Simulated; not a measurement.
# F16Mg8, r2SCAN: a self-consistent calculation at fixed positions

Program: an electronic-structure code (development build), plane waves with its own PAW datasets. The cell is strained, with displaced atoms. It was generated, and needn't be a real material.

## Input

Lengths are in Å, energies in eV and positions fractional. Keys for the starting density, mixing and convergence are left out.

```yaml
crystal:
  lattice:
    - [8.733807, -0.103932, 0.130126]
    - [-0.008971, 4.531825, 2.957802]
    - [0.094961, -4.540341, 2.970688]
  atoms:
    - { symbol: F, position: [0.148782, 0.650686, 0.352677] }
    - { symbol: F, position: [0.148864, 0.142137, 0.859591] }
    - { symbol: F, position: [0.649, 0.656907, 0.347978] }
    - { symbol: F, position: [0.655098, 0.15719, 0.853859] }
    - { symbol: F, position: [0.102871, 0.162603, 0.348991] }
    - { symbol: F, position: [0.100756, 0.654312, 0.839919] }
    - { symbol: F, position: [0.601875, 0.149914, 0.346808] }
    - { symbol: F, position: [0.605337, 0.651143, 0.841769] }
    - { symbol: F, position: [0.34493, 0.8315, 0.1498] }
    - { symbol: F, position: [0.355716, 0.341848, 0.656177] }
    - { symbol: F, position: [0.855083, 0.844534, 0.144676] }
    - { symbol: F, position: [0.847864, 0.345021, 0.65749] }
    - { symbol: F, position: [0.406736, 0.351122, 0.164761] }
    - { symbol: F, position: [0.39905, 0.846443, 0.659968] }
    - { symbol: F, position: [0.906243, 0.34419, 0.150225] }
    - { symbol: F, position: [0.898152, 0.848915, 0.654885] }
    - { symbol: Mg, position: [0.99889, 0.999712, 0.991774] }
    - { symbol: Mg, position: [0.002569, 0.50224, 0.501718] }
    - { symbol: Mg, position: [0.490464, 0.005824, 0.002176] }
    - { symbol: Mg, position: [0.506778, 0.514036, 0.503607] }
    - { symbol: Mg, position: [0.246448, 0.505175, 0.003561] }
    - { symbol: Mg, position: [0.253322, 0.993885, 0.492149] }
    - { symbol: Mg, position: [0.754641, 0.504591, 0.004604] }
    - { symbol: Mg, position: [0.74837, 0.994746, 0.495053] }
kpoints:
  mp_grid: { grid: [2, 4, 4], shift: [0.5, 0.5, 0.0] }
magnetization:
  spin_polarized: false
scf:
  occupations: { method: gaussian, width: 0.0197 }
  lower_state_search: "off"
hamiltonian:
  pseudopotentials: { kind: paw }
  xc: r2scan
basis:
  ecutwfc: 500
```

## Result

- Free energy: -28411.3422 eV per cell, -1183.8059 eV per atom (its zero depends on the PAW datasets)
- Energy extrapolated to zero smearing: -28411.3422 eV per cell
- Valence electrons: 192
- k-points at the start of the run: 16
- Spin: not polarised

Electrons near each atom are the smooth valence density's integral over a sphere (radii in Å: F 0.96, Mg 1.40). The spheres may overlap, only waves up to 11 Å⁻¹ are summed, and the values aren't ionic charges.

| Atom | Electrons |
|---|---|
| F 1 | 6.87 |
| F 2 | 6.85 |
| F 3 | 6.87 |
| F 4 | 6.84 |
| F 5 | 6.84 |
| F 6 | 6.85 |
| F 7 | 6.83 |
| F 8 | 6.84 |
| F 9 | 6.87 |
| F 10 | 6.83 |
| F 11 | 6.86 |
| F 12 | 6.85 |
| F 13 | 6.85 |
| F 14 | 6.85 |
| F 15 | 6.85 |
| F 16 | 6.85 |
| Mg 17 | 10.84 |
| Mg 18 | 10.59 |
| Mg 19 | 10.34 |
| Mg 20 | 10.61 |
| Mg 21 | 10.35 |
| Mg 22 | 10.30 |
| Mg 23 | 10.48 |
| Mg 24 | 10.42 |

Long-wave Fourier components of the smooth valence density, as its integral over the cell times exp(-iG·r), in electrons:

| h k l | d, Å | Re | Im |
|---|---|---|---|
| 1 0 0 | 8.729 | 0.60 | 0.07 |
| 0 0 1 | 4.967 | 0.57 | 0.01 |
| 0 1 0 | 4.956 | -0.34 | 1.89 |
| 0 1 -1 | 4.535 | 1.61 | -1.69 |
| 1 0 1 | 4.388 | 0.55 | 0.22 |
| 2 0 0 | 4.365 | 0.06 | -0.07 |
| 1 1 0 | 4.332 | 0.72 | -0.63 |
| 1 -1 0 | 4.288 | -0.64 | -0.27 |
| 1 0 -1 | 4.249 | 2.43 | -0.82 |
| 1 -1 1 | 4.063 | 1.17 | -1.08 |
| 1 1 -1 | 3.987 | 0.73 | -1.37 |
| 2 0 1 | 3.341 | -1.14 | 2.63 |
| 2 1 0 | 3.295 | -1.12 | 0.34 |
| 2 -1 0 | 3.256 | -0.77 | 3.28 |

This state isn't known to be the ground state.
